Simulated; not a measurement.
# Ag2Ga2S4, PBE: a self-consistent calculation at fixed positions

Program: an electronic-structure code (development build), plane waves with its own PAW datasets. The cell is strained, with displaced atoms. It was generated, and needn't be a real material.

## Input

Lengths are in Å, energies in eV and positions fractional. Keys for the starting density, mixing and convergence are left out.

```yaml
crystal:
  lattice:
    - [-0.015803, 5.760992, -0.019208]
    - [5.750197, -0.015803, 0.005377]
    - [2.862387, 2.889778, -5.179833]
  atoms:
    - { symbol: Ag, position: [0.957369, 0.976222, 0.023809] }
    - { symbol: Ag, position: [0.75262, 0.284533, 0.441168] }
    - { symbol: Ga, position: [0.491505, 0.510392, 0.95908] }
    - { symbol: Ga, position: [0.193928, 0.753979, 0.478852] }
    - { symbol: S, position: [0.371751, 0.46071, 0.768382] }
    - { symbol: S, position: [0.566906, 0.136766, 0.241061] }
    - { symbol: S, position: [0.891463, 0.81222, 0.738284] }
    - { symbol: S, position: [0.186717, 0.637788, 0.246961] }
kpoints:
  mp_grid: { grid: [4, 4, 4], shift: [0.5, 0.5, 0.5] }
magnetization:
  spin_polarized: false
scf:
  occupations: { method: fermi_dirac }
  lower_state_search: "off"
hamiltonian:
  pseudopotentials: { kind: paw }
  xc: pbe
basis:
  ecutwfc: 420
```

## Result

- Free energy: -26355.2843 eV per cell, -3294.4105 eV per atom (its zero depends on the PAW datasets)
- Energy extrapolated to zero smearing: -26355.2843 eV per cell
- Valence electrons: 88
- k-points at the start of the run: 32
- Spin: not polarised

Electrons near each atom are the smooth valence density's integral over a sphere (radii in Å: Ag 1.40, Ga 1.40, S 1.32). The spheres may overlap, only waves up to 11 Å⁻¹ are summed, and the values aren't ionic charges.

| Atom | Electrons |
|---|---|
| Ag 1 | 17.94 |
| Ag 2 | 17.97 |
| Ga 3 | 12.99 |
| Ga 4 | 12.91 |
| S 5 | 5.87 |
| S 6 | 5.42 |
| S 7 | 5.63 |
| S 8 | 5.70 |

Long-wave Fourier components of the smooth valence density, as the integral over the cell of the density times exp(-iG·r), in electrons:

| h k l | d, Å | Re | Im |
|---|---|---|---|
| 0 0 1 | 5.173 | 1.20 | -6.97 |
| 1 0 1 | 5.047 | 3.33 | -4.75 |
| 0 1 0 | 5.030 | -0.86 | 1.41 |
| 0 1 1 | 5.022 | 0.48 | -0.36 |
| 1 0 0 | 5.019 | 6.63 | 6.80 |
| 1 -1 0 | 4.081 | 0.40 | -4.10 |
| 1 1 1 | 4.059 | 0.71 | 0.46 |
| 1 -1 1 | 3.213 | 40.6 | 25.6 |
| 1 1 2 | 3.198 | 39.5 | 7.52 |
| 1 -1 -1 | 3.195 | 44.3 | -8.05 |
| 1 1 0 | 3.188 | 44.0 | 15.9 |
| 1 0 2 | 2.968 | 3.84 | -2.02 |
| 0 1 -1 | 2.960 | 10.4 | 9.30 |
| 0 1 2 | 2.955 | 10.4 | -10.8 |

This state isn't known to be the ground state.
